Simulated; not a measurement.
# Ba2Au4S4, BLYP: a self-consistent calculation at fixed positions

Program: an electronic-structure code (development build), plane waves with its own PAW datasets. The cell is strained, with displaced atoms. It was generated, and needn't be a real material.

## Input

Lengths are in Å, energies in eV and positions fractional. Keys for the starting density, mixing and convergence are left out.

```yaml
crystal:
  lattice:
    - [0.022442, 6.579841, 0.00549]
    - [6.527885, 0.022442, -0.004998]
    - [3.280165, 3.295648, -6.587978]
  atoms:
    - { symbol: Ba, position: [0.37333, 0.625678, 0.76014] }
    - { symbol: Ba, position: [0.600166, 0.376154, 0.262853] }
    - { symbol: Au, position: [0.992311, 0.484449, 0.506055] }
    - { symbol: Au, position: [0.499622, 0.995086, 0.996259] }
    - { symbol: Au, position: [0.004168, 0.010403, 0.495764] }
    - { symbol: Au, position: [0.99426, 0.996387, 0.993266] }
    - { symbol: S, position: [0.121274, 0.379628, 0.251811] }
    - { symbol: S, position: [0.386326, 0.140077, 0.720352] }
    - { symbol: S, position: [0.871229, 0.620936, 0.753213] }
    - { symbol: S, position: [0.624778, 0.85917, 0.262279] }
kpoints:
  mp_grid: { grid: [3, 3, 3], shift: [0.0, 0.0, 0.5] }
magnetization:
  spin_polarized: false
scf:
  occupations: { method: fermi_dirac }
  lower_state_search: "off"
hamiltonian:
  pseudopotentials: { kind: paw }
  xc: blyp
basis:
  ecutwfc: 420
```

## Result

- Free energy: -68277.6301 eV per cell, -6827.7630 eV per atom (its zero depends on the PAW datasets)
- Energy extrapolated to zero smearing: -68277.6301 eV per cell
- Valence electrons: 120
- k-points at the start of the run: 14
- Spin: not polarised

Electrons near each atom are the smooth valence density's integral over a sphere (radii in Å: Ba 1.40, Au 1.40, S 1.32). The spheres may overlap, only waves up to 11 Å⁻¹ are summed, and the values aren't ionic charges.

| Atom | Electrons |
|---|---|
| Ba 1 | 7.31 |
| Ba 2 | 7.33 |
| Au 3 | 17.94 |
| Au 4 | 17.77 |
| Au 5 | 17.90 |
| Au 6 | 17.81 |
| S 7 | 5.58 |
| S 8 | 5.36 |
| S 9 | 5.42 |
| S 10 | 5.40 |

Long-wave Fourier components of the smooth valence density, as its integral over the cell times exp(-iG·r), in electrons:

| h k l | d, Å | Re | Im |
|---|---|---|---|
| 0 0 1 | 6.588 | -1.45 | 1.24 |
| 1 0 0 | 5.891 | 22.2 | 0.45 |
| 1 0 1 | 5.883 | -23.2 | 0.91 |
| 0 1 1 | 5.853 | 23.1 | 4.89 |
| 0 1 0 | 5.846 | 22.3 | -1.72 |
| 1 1 1 | 4.650 | 0.82 | 3.29 |
| 1 -1 0 | 4.618 | 1.19 | 2.00 |
| 1 1 0 | 3.799 | -4.68 | -2.11 |
| 1 1 2 | 3.799 | 4.65 | 0.50 |
| 1 -1 -1 | 3.786 | -4.85 | 1.93 |
| 1 -1 1 | 3.778 | 4.57 | -1.25 |
| 1 0 -1 | 3.656 | -31.9 | -0.61 |
| 1 0 2 | 3.650 | 32.5 | 0.85 |
| 0 1 2 | 3.647 | 32.8 | 0.24 |

This state isn't known to be the ground state.
